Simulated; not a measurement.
# CeN, PBE: a self-consistent calculation at fixed positions

Program: an electronic-structure code (development build), plane waves with its own PAW datasets. The cell matches entry 9008612 of the Crystallography Open Database, at 1.038 times its volume per atom.

## Input

Lengths are in Å, energies in eV and positions fractional. Keys for the starting density, mixing and convergence are left out.

```yaml
crystal:
  lattice:
    - [0.0, 2.536548, 2.536548]
    - [2.536548, 0.0, 2.536548]
    - [2.536548, 2.536548, 0.0]
  atoms:
    - { symbol: Ce, position: [0.0, 0.0, 0.0] }
    - { symbol: "N", position: [0.5, 0.5, 0.5] }
kpoints:
  mp_grid: { grid: [6, 6, 6], shift: [0.0, 0.0, 0.0] }
magnetization:
  spin_polarized: false
scf:
  occupations: { method: fermi_dirac }
  lower_state_search: "off"
hamiltonian:
  pseudopotentials: { kind: paw }
  xc: pbe
basis:
  ecutwfc: 420
```

## Result

- Free energy: -6962.5820 eV per cell, -3481.2910 eV per atom (its zero depends on the PAW datasets)
- Energy extrapolated to zero smearing: -6962.5349 eV per cell
- Valence electrons: 17
- k-points at the start of the run: 16
- Spin: not polarised

Electrons near each atom are the smooth valence density's integral over a sphere (radii in Å: Ce 1.40, N 1.02). The spheres may overlap, only waves up to 11 Å⁻¹ are summed, and the values aren't ionic charges.

| Atom | Electrons |
|---|---|
| Ce 1 | 9.43 |
| N 2 | 4.78 |

Long-wave Fourier components of the smooth valence density, as its integral over the cell times exp(-iG·r), in electrons:

| h k l | d, Å | Re | Im |
|---|---|---|---|
| 0 0 1 | 2.929 | 0.97 | 0.00 |
| 0 1 0 | 2.929 | 0.97 | 0.00 |
| 1 0 0 | 2.929 | 0.97 | 0.00 |
| 1 1 1 | 2.929 | 0.97 | 0.00 |
| 0 1 1 | 2.537 | 6.19 | 0.00 |
| 1 0 1 | 2.537 | 6.19 | 0.00 |
| 1 1 0 | 2.537 | 6.19 | 0.00 |
| 0 1 -1 | 1.794 | 2.35 | 0.00 |
| 1 0 -1 | 1.794 | 2.35 | 0.00 |
| 1 1 2 | 1.794 | 2.35 | 0.00 |
| 1 2 1 | 1.794 | 2.35 | 0.00 |
| 1 -1 0 | 1.794 | 2.35 | 0.00 |
| 2 1 1 | 1.794 | 2.35 | 0.00 |
| 0 1 2 | 1.530 | -1.15 | 0.00 |

This state isn't known to be the ground state.
